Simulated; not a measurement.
# Tm2Ga2Al, r2SCAN: a self-consistent calculation at fixed positions

Program: an electronic-structure code (development build), plane waves with its own PAW datasets. The cell is a known structure type with other elements put in, at an estimated volume. It was generated, and needn't be a real material.

## Input

Lengths are in Å, energies in eV and positions fractional. Keys for the starting density, mixing and convergence are left out.

```yaml
crystal:
  lattice:
    - [0.0, 0.0, 4.106292]
    - [4.356751, -2.956551, 2.053146]
    - [4.356751, 2.956551, -2.053146]
  atoms:
    - { symbol: Tm, position: [0.5, 0.71287, 0.71287] }
    - { symbol: Tm, position: [0.5, 0.28713, 0.28713] }
    - { symbol: Ga, position: [0.7899, 0.7101, 0.2899] }
    - { symbol: Ga, position: [0.2101, 0.2899, 0.7101] }
    - { symbol: Al, position: [0.0, 0.0, 0.0] }
kpoints:
  mp_grid: { grid: [5, 4, 4], shift: [0.0, 0.0, 0.0] }
magnetization:
  spin_polarized: false
scf:
  occupations: { method: fermi_dirac }
  lower_state_search: standard
hamiltonian:
  pseudopotentials: { kind: paw }
  xc: r2scan
basis:
  ecutwfc: 500
```

## Result

- Free energy: -33967.4797 eV per cell, -6793.4959 eV per atom (its zero depends on the PAW datasets)
- Energy extrapolated to zero smearing: -33967.1601 eV per cell
- Valence electrons: 75
- k-points at the start of the run: 27
- Spin: not polarised

Electrons near each atom are the smooth valence density's integral over a sphere (radii in Å: Tm 1.40, Ga 1.40, Al 1.40). The spheres may overlap, only waves up to 11 Å⁻¹ are summed, and the values aren't ionic charges.

| Atom | Electrons |
|---|---|
| Tm 1 | 20.89 |
| Tm 2 | 20.89 |
| Ga 3 | 12.28 |
| Ga 4 | 12.28 |
| Al 5 | 2.09 |

Long-wave Fourier components of the smooth valence density, as its integral over the cell times exp(-iG·r), in electrons:

| h k l | d, Å | Re | Im |
|---|---|---|---|
| 0 0 1 | 4.893 | -12.8 | 0.00 |
| 0 1 0 | 4.893 | -12.8 | 0.00 |
| 0 1 1 | 4.357 | -10.5 | 0.00 |
| 1 0 -1 | 3.715 | -11.2 | 0.00 |
| 1 1 0 | 3.715 | -11.2 | 0.00 |
| 1 0 0 | 3.373 | -27.9 | 0.00 |
| 1 1 -1 | 3.373 | -27.9 | 0.00 |
| 0 1 -1 | 2.957 | 15.8 | 0.00 |
| 1 0 -2 | 2.667 | 30.6 | 0.00 |
| 1 1 1 | 2.667 | 30.6 | 0.00 |
| 1 2 0 | 2.667 | 30.6 | 0.00 |
| 1 -1 -1 | 2.667 | 30.6 | 0.00 |
| 0 1 2 | 2.607 | 14.7 | 0.00 |
| 0 2 1 | 2.607 | 14.7 | 0.00 |

This state isn't known to be the ground state.
